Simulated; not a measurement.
# NC2H3, a composed functional: a self-consistent calculation at fixed positions

Program: an electronic-structure code (development build), plane waves with its own PAW datasets. The system is an isolated atom, molecule or cluster in a periodic box.

## Input

Lengths are in Å, energies in eV and positions fractional. Keys for the starting density, mixing and convergence are left out.

```yaml
crystal:
  lattice:
    - [10.490331, 0.0, 0.0]
    - [0.0, 12.151346, 0.0]
    - [0.0, 0.0, 10.596024]
  atoms:
    - { symbol: "N", position: [0.487277133, 0.5955254, 0.417542833] }
    - { symbol: C, position: [0.478856217, 0.514653967, 0.485800579] }
    - { symbol: C, position: [0.495036264, 0.417315084, 0.550813045] }
    - { symbol: H, position: [0.572257026, 0.642616978, 0.409840968] }
    - { symbol: H, position: [0.586029746, 0.389010127, 0.590159032] }
    - { symbol: H, position: [0.413970254, 0.357383022, 0.553766258] }
kpoints:
  mp_grid: { grid: [1, 1, 1], shift: [0, 0, 0] }
magnetization:
  spin_polarized: true
scf:
  occupations: { method: fermi_dirac, width: 0.0158 }
hamiltonian:
  pseudopotentials: { kind: paw }
  xc:
    exchange: pbe
    correlation: pbe
    exx: { coeff: 0.447, omega: 0.286 }
total_charge: -1
basis:
  ecutwfc: 420
```

## Result

- Free energy: -932.2221 eV per cell, -155.3704 eV per atom (its zero depends on the PAW datasets)
- Valence electrons: 17
- k-points at the start of the run: 1
- Spin: collinear
- Total spin moment of the cell: about 1.0 μB

Electrons near each atom are the smooth valence density's integral over a sphere (radii in Å: N 1.02, C 1.06, H 0.66). The spheres may overlap, only waves up to 11 Å⁻¹ are summed, and the values aren't ionic charges. The spin moments are the program's own, from other spheres that don't overlap.

| Atom | Electrons | Spin moment, μB |
|---|---|---|
| N 1 | 5.50 | 0.01 |
| C 2 | 4.78 | 0.15 |
| C 3 | 4.50 | -0.01 |
| H 4 | 0.87 | 0.04 |
| H 5 | 0.86 | 0.02 |
| H 6 | 0.84 | 0.01 |

Long-wave Fourier components of the smooth valence density, as its integral over the cell times exp(-iG·r), in electrons:

| h k l | d, Å | Re | Im |
|---|---|---|---|
| 0 1 0 | 12.151 | -13.8 | 0.64 |
| 0 0 1 | 10.596 | -14.8 | -1.30 |
| 1 0 0 | 10.490 | -15.6 | -0.62 |
| 0 1 1 | 7.986 | 15.1 | 0.65 |
| 0 1 -1 | 7.986 | 9.07 | -1.36 |
| 1 1 0 | 7.941 | 12.7 | 0.02 |
| 1 -1 0 | 7.941 | 13.0 | 1.34 |
| 1 0 1 | 7.455 | 13.6 | 1.95 |
| 1 0 -1 | 7.455 | 13.7 | -0.62 |
| 1 1 1 | 6.354 | -13.8 | -1.19 |
| 1 1 -1 | 6.354 | -8.54 | 0.70 |
| 1 -1 1 | 6.354 | -8.54 | -2.12 |
| 1 -1 -1 | 6.354 | -14.3 | 0.00 |
| 0 2 0 | 6.076 | 6.72 | -0.93 |

This state isn't known to be the ground state.
